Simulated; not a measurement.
# Ge6ZrCo6, a composed functional: a self-consistent calculation at fixed positions

Program: an electronic-structure code (development build), plane waves with its own PAW datasets. The cell is strained, with displaced atoms. It was generated, and needn't be a real material.

## Input

Lengths are in Å, energies in eV and positions fractional. Keys for the starting density, mixing and convergence are left out.

```yaml
crystal:
  lattice:
    - [2.481293, 4.317175, -0.056415]
    - [-2.636842, 4.406982, -0.012505]
    - [-0.067743, -0.061389, 7.560419]
  atoms:
    - { symbol: Ge, position: [0.326553, 0.322721, 0.994702] }
    - { symbol: Ge, position: [0.674051, 0.672479, 0.014218] }
    - { symbol: Ge, position: [0.002916, 0.998142, 0.337604] }
    - { symbol: Ge, position: [0.99315, 0.006169, 0.649846] }
    - { symbol: Zr, position: [0.001083, 0.009703, 0.989813] }
    - { symbol: Co, position: [0.512258, 0.493148, 0.250447] }
    - { symbol: Co, position: [0.511324, 0.994185, 0.250107] }
    - { symbol: Co, position: [0.00455, 0.495445, 0.234497] }
    - { symbol: Co, position: [0.002697, 0.483823, 0.754513] }
    - { symbol: Co, position: [0.50931, 0.989565, 0.759516] }
    - { symbol: Co, position: [0.480222, 0.519766, 0.756464] }
    - { symbol: Ge, position: [0.317354, 0.352616, 0.491006] }
    - { symbol: Ge, position: [0.6751, 0.661932, 0.50628] }
kpoints:
  mp_grid: { grid: [4, 4, 3], shift: [0.0, 0.0, 0.0] }
magnetization:
  spin_polarized: false
scf:
  occupations: { method: fermi_dirac }
  lower_state_search: "off"
hamiltonian:
  pseudopotentials: { kind: paw }
  xc: { exchange: rpw86, correlation: pbe }
basis:
  ecutwfc: 420
```

## Result

- Free energy: -61097.3811 eV per cell, -4699.7985 eV per atom (its zero depends on the PAW datasets)
- Energy extrapolated to zero smearing: -61097.2352 eV per cell
- Valence electrons: 198
- k-points at the start of the run: 26
- Spin: not polarised

Electrons near each atom are the smooth valence density's integral over a sphere (radii in Å: Ge 1.40, Zr 1.40, Co 1.39). The spheres may overlap, only waves up to 11 Å⁻¹ are summed, and the values aren't ionic charges.

| Atom | Electrons |
|---|---|
| Ge 1 | 13.60 |
| Ge 2 | 13.65 |
| Ge 3 | 13.25 |
| Ge 4 | 13.23 |
| Zr 5 | 10.18 |
| Co 6 | 17.16 |
| Co 7 | 17.17 |
| Co 8 | 17.33 |
| Co 9 | 17.20 |
| Co 10 | 17.12 |
| Co 11 | 17.10 |
| Ge 12 | 13.32 |
| Ge 13 | 13.33 |

Long-wave Fourier components of the smooth valence density, as its integral over the cell times exp(-iG·r), in electrons:

| h k l | d, Å | Re | Im |
|---|---|---|---|
| 0 0 1 | 7.559 | -0.37 | -0.82 |
| 0 1 0 | 4.482 | -21.3 | 0.38 |
| 1 1 0 | 4.360 | -22.8 | -1.86 |
| 1 0 0 | 4.345 | -18.3 | 0.56 |
| 0 1 1 | 3.868 | -4.61 | -0.47 |
| 0 1 -1 | 3.843 | -2.78 | -1.51 |
| 1 0 -1 | 3.806 | -7.35 | -0.60 |
| 1 1 -1 | 3.804 | -9.48 | -1.34 |
| 0 0 2 | 3.779 | -41.3 | 0.46 |
| 1 1 1 | 3.750 | -7.40 | -0.48 |
| 1 0 1 | 3.729 | -2.30 | 0.40 |
| 0 1 2 | 2.900 | 6.64 | 1.91 |
| 1 0 -2 | 2.885 | 2.08 | 2.93 |
| 1 1 -2 | 2.879 | 5.69 | -1.01 |

This state isn't known to be the ground state.
